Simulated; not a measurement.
# Er2P4Cu2, PBE: a self-consistent calculation at fixed positions

Program: an electronic-structure code (development build), plane waves with its own PAW datasets. The cell is a known structure type with other elements put in, then strained and with its atoms displaced. It was generated, and needn't be a real material.

## Input

Lengths are in Å, energies in eV and positions fractional. Keys for the starting density, mixing and convergence are left out.

```yaml
crystal:
  lattice:
    - [3.704817, -0.105831, -0.00422]
    - [-0.105831, 3.902829, 0.035114]
    - [-0.010702, 0.089052, 9.496075]
  atoms:
    - { symbol: Er, position: [0.27956, 0.203926, 0.236894] }
    - { symbol: Er, position: [0.763013, 0.754329, 0.758482] }
    - { symbol: P, position: [0.719881, 0.263528, 0.983714] }
    - { symbol: P, position: [0.211286, 0.687684, 0.992471] }
    - { symbol: P, position: [0.791664, 0.769053, 0.333796] }
    - { symbol: P, position: [0.227276, 0.197505, 0.669632] }
    - { symbol: Cu, position: [0.757341, 0.219673, 0.473264] }
    - { symbol: Cu, position: [0.287374, 0.668968, 0.484585] }
kpoints:
  mp_grid: { grid: [5, 5, 2], shift: [0.5, 0.0, 0.0] }
magnetization:
  spin_polarized: false
scf:
  occupations: { method: fermi_dirac }
  lower_state_search: "off"
hamiltonian:
  pseudopotentials: { kind: paw }
  xc: pbe
basis:
  ecutwfc: 420
```

## Result

- Free energy: -40450.4666 eV per cell, -5056.3083 eV per atom (its zero depends on the PAW datasets)
- Energy extrapolated to zero smearing: -40449.9525 eV per cell
- Valence electrons: 102
- k-points at the start of the run: 26
- Spin: not polarised

Electrons near each atom are the smooth valence density's integral over a sphere (radii in Å: Er 1.40, P 1.39, Cu 1.40). The spheres may overlap, only waves up to 11 Å⁻¹ are summed, and the values aren't ionic charges.

| Atom | Electrons |
|---|---|
| Er 1 | 20.12 |
| Er 2 | 20.15 |
| P 3 | 4.42 |
| P 4 | 4.41 |
| P 5 | 4.87 |
| P 6 | 4.60 |
| Cu 7 | 18.84 |
| Cu 8 | 18.78 |

Long-wave Fourier components of the smooth valence density, as its integral over the cell times exp(-iG·r), in electrons:

| h k l | d, Å | Re | Im |
|---|---|---|---|
| 0 0 1 | 9.495 | -29.1 | -4.09 |
| 0 0 2 | 4.747 | -0.44 | 8.86 |
| 0 1 0 | 3.898 | 0.50 | -1.10 |
| 1 0 0 | 3.701 | -3.44 | 0.62 |
| 0 1 1 | 3.629 | -25.1 | -2.65 |
| 0 1 -1 | 3.583 | 31.7 | 4.42 |
| 1 0 -1 | 3.450 | 28.5 | -4.87 |
| 1 0 1 | 3.446 | -23.8 | 3.52 |
| 0 0 3 | 3.165 | -25.7 | -11.1 |
| 0 1 2 | 3.040 | -14.7 | -3.34 |
| 0 1 -2 | 2.986 | -5.81 | -0.32 |
| 1 0 -2 | 2.921 | 7.35 | -0.69 |
| 1 0 2 | 2.917 | -10.3 | -0.10 |
| 1 -1 0 | 2.761 | 2.08 | 5.06 |

This state isn't known to be the ground state.
